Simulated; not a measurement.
# La2ScGe4Li4, PBE: a self-consistent calculation at fixed positions

Program: an electronic-structure code (development build), plane waves with its own PAW datasets. The cell is a crystal's, with a point defect. It was generated, and needn't be a real material.

## Input

Lengths are in Å, energies in eV and positions fractional. Keys for the starting density, mixing and convergence are left out.

```yaml
crystal:
  lattice:
    - [0.02103, 6.882602, 0.035408]
    - [4.462948, 0.013687, -0.035075]
    - [2.300289, 3.409841, -7.457577]
  atoms:
    - { symbol: La, position: [0.990364, 0.996011, 0.99605] }
    - { symbol: Sc, position: [0.34513, 0.867215, 0.283374] }
    - { symbol: La, position: [0.628311, 0.146969, 0.73027] }
    - { symbol: Ge, position: [0.678306, 0.510767, 0.986022] }
    - { symbol: Ge, position: [0.314552, 0.537104, 0.98215] }
    - { symbol: Ge, position: [0.183438, 0.188801, 0.606486] }
    - { symbol: Ge, position: [0.814163, 0.769166, 0.410198] }
    - { symbol: Li, position: [0.636693, 0.311704, 0.357186] }
    - { symbol: Li, position: [0.032477, 0.3453, 0.341973] }
    - { symbol: Li, position: [0.397725, 0.712158, 0.65322] }
    - { symbol: Li, position: [0.962489, 0.667823, 0.654057] }
kpoints:
  mp_grid: { grid: [3, 4, 3], shift: [0.5, 0.5, 0.0] }
magnetization:
  spin_polarized: false
scf:
  occupations: { method: fermi_dirac }
  lower_state_search: "off"
hamiltonian:
  pseudopotentials: { kind: paw }
  xc: pbe
basis:
  ecutwfc: 420
```

## Result

- Free energy: -32640.4573 eV per cell, -2967.3143 eV per atom (its zero depends on the PAW datasets)
- Energy extrapolated to zero smearing: -32640.3900 eV per cell
- Valence electrons: 101
- k-points at the start of the run: 18
- Spin: not polarised

Electrons near each atom are the smooth valence density's integral over a sphere (radii in Å: La 1.40, Sc 1.40, Ge 1.40, Li 1.40). The spheres may overlap, only waves up to 11 Å⁻¹ are summed, and the values aren't ionic charges.

| Atom | Electrons |
|---|---|
| La 1 | 8.26 |
| Sc 2 | 9.22 |
| La 3 | 8.26 |
| Ge 4 | 12.97 |
| Ge 5 | 12.99 |
| Ge 6 | 12.90 |
| Ge 7 | 12.94 |
| Li 8 | 2.78 |
| Li 9 | 2.90 |
| Li 10 | 2.90 |
| Li 11 | 2.99 |

Long-wave Fourier components of the smooth valence density, as its integral over the cell times exp(-iG·r), in electrons:

| h k l | d, Å | Re | Im |
|---|---|---|---|
| 0 0 1 | 7.457 | 4.37 | 3.48 |
| 1 0 0 | 6.274 | -1.73 | -0.79 |
| 1 0 1 | 6.224 | -7.07 | -1.40 |
| 0 1 1 | 4.294 | -3.48 | 0.46 |
| 0 1 0 | 4.257 | -5.10 | 5.39 |
| 1 0 -1 | 4.050 | -12.9 | 0.54 |
| 1 0 2 | 4.010 | -10.1 | 1.48 |
| 1 1 1 | 3.755 | 23.4 | 2.35 |
| 1 -1 0 | 3.734 | 18.1 | -2.92 |
| 0 0 2 | 3.728 | 19.1 | 5.55 |
| 2 0 1 | 3.441 | 16.5 | 0.15 |
| 1 1 2 | 3.364 | -0.48 | 3.40 |
| 1 -1 -1 | 3.364 | 1.08 | -0.09 |
| 0 1 2 | 3.347 | -34.9 | -1.50 |

This state isn't known to be the ground state.
